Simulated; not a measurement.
# Ba2KPd2Sb4, PBE: a self-consistent calculation at fixed positions

Program: an electronic-structure code (development build), plane waves with its own PAW datasets. The cell is a crystal's, with a point defect. It was generated, and needn't be a real material.

## Input

Lengths are in Å, energies in eV and positions fractional. Keys for the starting density, mixing and convergence are left out.

```yaml
crystal:
  lattice:
    - [-0.047234, 4.788268, 0.080166]
    - [8.662293, -2.48067, -0.311692]
    - [3.030763, -0.145345, -7.183958]
  atoms:
    - { symbol: Ba, position: [0.16029, 0.290439, 0.386039] }
    - { symbol: Ba, position: [0.813494, 0.698998, 0.582235] }
    - { symbol: K, position: [0.028027, 0.003582, 0.983384] }
    - { symbol: Pd, position: [0.364732, 0.672815, 0.985279] }
    - { symbol: Pd, position: [0.695676, 0.341211, 0.018494] }
    - { symbol: Sb, position: [0.233243, 0.394359, 0.811161] }
    - { symbol: Sb, position: [0.769418, 0.58519, 0.193899] }
    - { symbol: Sb, position: [0.51256, 0.997464, 0.683126] }
    - { symbol: Sb, position: [0.514924, 0.003791, 0.32799] }
kpoints:
  mp_grid: { grid: [4, 3, 3], shift: [0.5, 0.5, 0.5] }
magnetization:
  spin_polarized: false
scf:
  occupations: { method: fermi_dirac }
  lower_state_search: "off"
hamiltonian:
  pseudopotentials: { kind: paw }
  xc: pbe
basis:
  ecutwfc: 420
```

## Result

- Free energy: -53324.9224 eV per cell, -5924.9914 eV per atom (its zero depends on the PAW datasets)
- Energy extrapolated to zero smearing: -53324.8091 eV per cell
- Valence electrons: 125
- k-points at the start of the run: 18
- Spin: not polarised

Electrons near each atom are the smooth valence density's integral over a sphere (radii in Å: Ba 1.40, K 1.40, Pd 1.40, Sb 1.40). The spheres may overlap, only waves up to 11 Å⁻¹ are summed, and the values aren't ionic charges.

| Atom | Electrons |
|---|---|
| Ba 1 | 7.40 |
| Ba 2 | 7.38 |
| K 3 | 7.90 |
| Pd 4 | 17.13 |
| Pd 5 | 17.10 |
| Sb 6 | 13.08 |
| Sb 7 | 13.13 |
| Sb 8 | 13.13 |
| Sb 9 | 13.14 |

Long-wave Fourier components of the smooth valence density, as its integral over the cell times exp(-iG·r), in electrons:

| h k l | d, Å | Re | Im |
|---|---|---|---|
| 0 1 0 | 7.854 | -8.79 | -1.16 |
| 0 0 1 | 7.082 | 25.8 | -0.61 |
| 0 1 1 | 6.876 | -22.9 | 1.84 |
| 1 -1 0 | 4.584 | -11.5 | 2.65 |
| 1 0 0 | 4.572 | -23.2 | 4.09 |
| 0 1 -1 | 4.422 | -25.0 | -2.83 |
| 0 2 1 | 4.272 | -21.2 | 1.97 |
| 1 -1 -1 | 4.148 | 16.4 | -1.32 |
| 1 0 1 | 4.010 | 16.5 | -1.50 |
| 0 2 0 | 3.927 | 13.3 | 1.20 |
| 0 1 2 | 3.894 | 3.92 | 5.93 |
| 1 0 -1 | 3.692 | -18.0 | 0.56 |
| 1 -2 -1 | 3.645 | 30.1 | -2.63 |
| 1 -1 1 | 3.606 | -15.4 | 2.04 |

This state isn't known to be the ground state.
